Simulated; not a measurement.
# F6YCs2Na, PBE: a self-consistent calculation at fixed positions

Program: an electronic-structure code (development build), plane waves with its own PAW datasets. The cell is strained, with displaced atoms. It was generated, and needn't be a real material.

## Input

Lengths are in Å, energies in eV and positions fractional. Keys for the starting density, mixing and convergence are left out.

```yaml
crystal:
  lattice:
    - [0.026818, 4.592843, 4.597273]
    - [4.642642, -0.006873, 4.630964]
    - [4.622257, 4.606149, 0.013512]
  atoms:
    - { symbol: F, position: [0.759523, 0.259886, 0.237179] }
    - { symbol: F, position: [0.235076, 0.766662, 0.255801] }
    - { symbol: F, position: [0.274115, 0.760716, 0.728856] }
    - { symbol: F, position: [0.744246, 0.259373, 0.749509] }
    - { symbol: F, position: [0.269552, 0.232263, 0.742862] }
    - { symbol: F, position: [0.745481, 0.764345, 0.248167] }
    - { symbol: "Y", position: [0.018113, 0.972766, 0.002606] }
    - { symbol: Cs, position: [0.247504, 0.28137, 0.228046] }
    - { symbol: Cs, position: [0.723115, 0.710171, 0.766861] }
    - { symbol: Na, position: [0.492928, 0.511241, 0.506457] }
kpoints:
  mp_grid: { grid: [4, 4, 4], shift: [0.0, 0.0, 0.5] }
magnetization:
  spin_polarized: false
scf:
  occupations: { method: fermi_dirac }
  lower_state_search: "off"
hamiltonian:
  pseudopotentials: { kind: paw }
  xc: pbe
basis:
  ecutwfc: 420
```

## Result

- Free energy: -21542.6878 eV per cell, -2154.2688 eV per atom (its zero depends on the PAW datasets)
- Energy extrapolated to zero smearing: -21542.6878 eV per cell
- Valence electrons: 80
- k-points at the start of the run: 32
- Spin: not polarised

Electrons near each atom are the smooth valence density's integral over a sphere (radii in Å: F 0.96, Y 1.40, Cs 1.40, Na 1.40). The spheres may overlap, only waves up to 11 Å⁻¹ are summed, and the values aren't ionic charges.

| Atom | Electrons |
|---|---|
| F 1 | 6.67 |
| F 2 | 6.70 |
| F 3 | 6.70 |
| F 4 | 6.68 |
| F 5 | 6.68 |
| F 6 | 6.70 |
| Y 7 | 8.80 |
| Cs 8 | 6.69 |
| Cs 9 | 6.71 |
| Na 10 | 8.42 |

Long-wave Fourier components of the smooth valence density, as its integral over the cell times exp(-iG·r), in electrons:

| h k l | d, Å | Re | Im |
|---|---|---|---|
| 0 1 0 | 5.346 | -0.97 | 1.72 |
| 1 1 1 | 5.336 | 2.96 | 1.07 |
| 0 0 1 | 5.315 | 0.78 | 0.21 |
| 1 0 0 | 5.295 | -2.08 | -1.13 |
| 0 1 1 | 4.619 | 16.9 | -1.47 |
| 1 1 0 | 4.607 | 17.5 | -2.95 |
| 1 0 1 | 4.603 | 17.2 | -2.98 |
| 1 2 1 | 3.279 | 7.38 | 1.43 |
| 0 1 -1 | 3.263 | 7.40 | -0.09 |
| 1 1 2 | 3.263 | 7.91 | 0.76 |
| 1 -1 0 | 3.258 | 7.58 | -2.24 |
| 2 1 1 | 3.249 | 7.40 | -0.73 |
| 1 0 -1 | 3.245 | 8.04 | 4.81 |
| 0 2 1 | 2.792 | 3.06 | 2.83 |

This state isn't known to be the ground state.
